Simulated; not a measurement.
# N4P2Li2, PBE: a self-consistent calculation at fixed positions

Program: an electronic-structure code (development build), plane waves with its own PAW datasets. The cell is strained, with displaced atoms. It was generated, and needn't be a real material.

## Input

Lengths are in Å, energies in eV and positions fractional. Keys for the starting density, mixing and convergence are left out.

```yaml
crystal:
  lattice:
    - [-0.083031, 4.55828, -0.053423]
    - [4.77452, -0.083031, -0.013108]
    - [2.355941, 2.279183, -3.671886]
  atoms:
    - { symbol: "N", position: [0.375425, 0.282334, 0.802501] }
    - { symbol: "N", position: [0.705165, 0.113181, 0.220566] }
    - { symbol: "N", position: [0.847873, 0.893974, 0.837219] }
    - { symbol: "N", position: [0.974714, 0.641031, 0.259843] }
    - { symbol: P, position: [0.931394, 0.987088, 0.040508] }
    - { symbol: P, position: [0.826482, 0.301777, 0.412053] }
    - { symbol: Li, position: [0.499131, 0.532921, 0.989085] }
    - { symbol: Li, position: [0.229067, 0.713885, 0.568721] }
kpoints:
  mp_grid: { grid: [5, 5, 5], shift: [0.5, 0.5, 0.5] }
magnetization:
  spin_polarized: false
scf:
  occupations: { method: gaussian, width: 0.0926 }
  lower_state_search: "off"
hamiltonian:
  pseudopotentials: { kind: paw }
  xc: pbe
basis:
  ecutwfc: 420
```

## Result

- Free energy: -3454.4969 eV per cell, -431.8121 eV per atom (its zero depends on the PAW datasets)
- Energy extrapolated to zero smearing: -3454.4969 eV per cell
- Valence electrons: 36
- k-points at the start of the run: 63
- Spin: not polarised

Electrons near each atom are the smooth valence density's integral over a sphere (radii in Å: N 1.02, P 1.39, Li 1.40). The spheres may overlap, only waves up to 11 Å⁻¹ are summed, and the values aren't ionic charges.

| Atom | Electrons |
|---|---|
| N 1 | 4.86 |
| N 2 | 5.50 |
| N 3 | 5.28 |
| N 4 | 5.70 |
| P 5 | 9.18 |
| P 6 | 6.63 |
| Li 7 | 3.40 |
| Li 8 | 3.04 |

Long-wave Fourier components of the smooth valence density, as the integral over the cell of the density times exp(-iG·r), in electrons:

| h k l | d, Å | Re | Im |
|---|---|---|---|
| 0 1 1 | 4.002 | 3.82 | 1.02 |
| 0 1 0 | 3.979 | 2.09 | -0.68 |
| 1 0 1 | 3.902 | 5.37 | -2.28 |
| 1 0 0 | 3.821 | 3.73 | 5.99 |
| 0 0 1 | 3.638 | 4.38 | -1.34 |
| 1 -1 0 | 3.355 | 1.65 | -0.66 |
| 1 1 1 | 3.238 | -0.65 | 3.49 |
| 1 -1 1 | 2.482 | 6.65 | 9.20 |
| 1 -1 -1 | 2.451 | 6.75 | -7.40 |
| 1 1 2 | 2.444 | 4.04 | -10.1 |
| 1 1 0 | 2.394 | 1.86 | 9.66 |
| 0 2 1 | 2.386 | -4.45 | -1.02 |
| 2 0 1 | 2.278 | -1.57 | 0.76 |
| 0 1 2 | 2.167 | -1.17 | 1.92 |

This state isn't known to be the ground state.
